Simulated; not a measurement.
# Rh4C4Y2, PBE: a self-consistent calculation at fixed positions

Program: an electronic-structure code (development build), plane waves with its own PAW datasets. The cell is a crystal's, with a point defect. It was generated, and needn't be a real material.

## Input

Lengths are in Å, energies in eV and positions fractional. Keys for the starting density, mixing and convergence are left out.

```yaml
crystal:
  lattice:
    - [-0.045737, 7.58681, 0.153877]
    - [3.556708, -0.022869, 0.082341]
    - [1.665605, 1.790601, -4.732797]
  atoms:
    - { symbol: Rh, position: [0.368699, 0.237626, 0.502893] }
    - { symbol: Rh, position: [0.903698, 0.235256, 0.467742] }
    - { symbol: Rh, position: [0.13451, 0.730321, 0.492561] }
    - { symbol: C, position: [0.639326, 0.794196, 0.487165] }
    - { symbol: "Y", position: [0.006322, 0.985354, 0.004387] }
    - { symbol: "Y", position: [0.49705, 0.012559, 0.988223] }
    - { symbol: C, position: [0.201633, 0.3833, 0.23697] }
    - { symbol: C, position: [0.688871, 0.376955, 0.249926] }
    - { symbol: C, position: [0.323742, 0.613814, 0.752128] }
    - { symbol: Rh, position: [0.816898, 0.63212, 0.747657] }
kpoints:
  mp_grid: { grid: [3, 5, 4], shift: [0.0, 0.5, 0.5] }
magnetization:
  spin_polarized: false
scf:
  occupations: { method: fermi_dirac }
  lower_state_search: "off"
hamiltonian:
  pseudopotentials: { kind: paw }
  xc: pbe
basis:
  ecutwfc: 420
```

## Result

- Free energy: -34304.6239 eV per cell, -3430.4624 eV per atom (its zero depends on the PAW datasets)
- Energy extrapolated to zero smearing: -34304.5163 eV per cell
- Valence electrons: 106
- k-points at the start of the run: 30
- Spin: not polarised

Electrons near each atom are the smooth valence density's integral over a sphere (radii in Å: Rh 1.40, C 1.06, Y 1.40). The spheres may overlap, only waves up to 11 Å⁻¹ are summed, and the values aren't ionic charges.

| Atom | Electrons |
|---|---|
| Rh 1 | 16.66 |
| Rh 2 | 17.10 |
| Rh 3 | 16.99 |
| C 4 | 3.35 |
| Y 5 | 9.05 |
| Y 6 | 8.93 |
| C 7 | 3.68 |
| C 8 | 3.40 |
| C 9 | 3.55 |
| Rh 10 | 17.13 |

Long-wave Fourier components of the smooth valence density, as its integral over the cell times exp(-iG·r), in electrons:

| h k l | d, Å | Re | Im |
|---|---|---|---|
| 1 0 0 | 7.152 | 14.7 | -1.10 |
| 0 0 1 | 4.806 | -29.0 | 7.76 |
| 1 0 1 | 4.799 | -17.5 | 10.6 |
| 2 0 0 | 3.576 | 0.15 | 16.4 |
| 1 0 -1 | 3.486 | -0.37 | 7.41 |
| 2 0 1 | 3.479 | -2.32 | -14.9 |
| 0 1 0 | 3.383 | -0.51 | -2.36 |
| 0 1 1 | 3.286 | -4.61 | 2.79 |
| 1 -1 0 | 3.203 | -1.77 | -12.1 |
| 1 1 1 | 3.129 | -2.10 | -15.8 |
| 1 1 0 | 2.931 | -4.36 | 3.78 |
| 1 -1 -1 | 2.861 | -3.91 | -2.40 |
| 2 -1 0 | 2.611 | -5.08 | 5.19 |
| 2 1 1 | 2.575 | -5.99 | -1.76 |

This state isn't known to be the ground state.
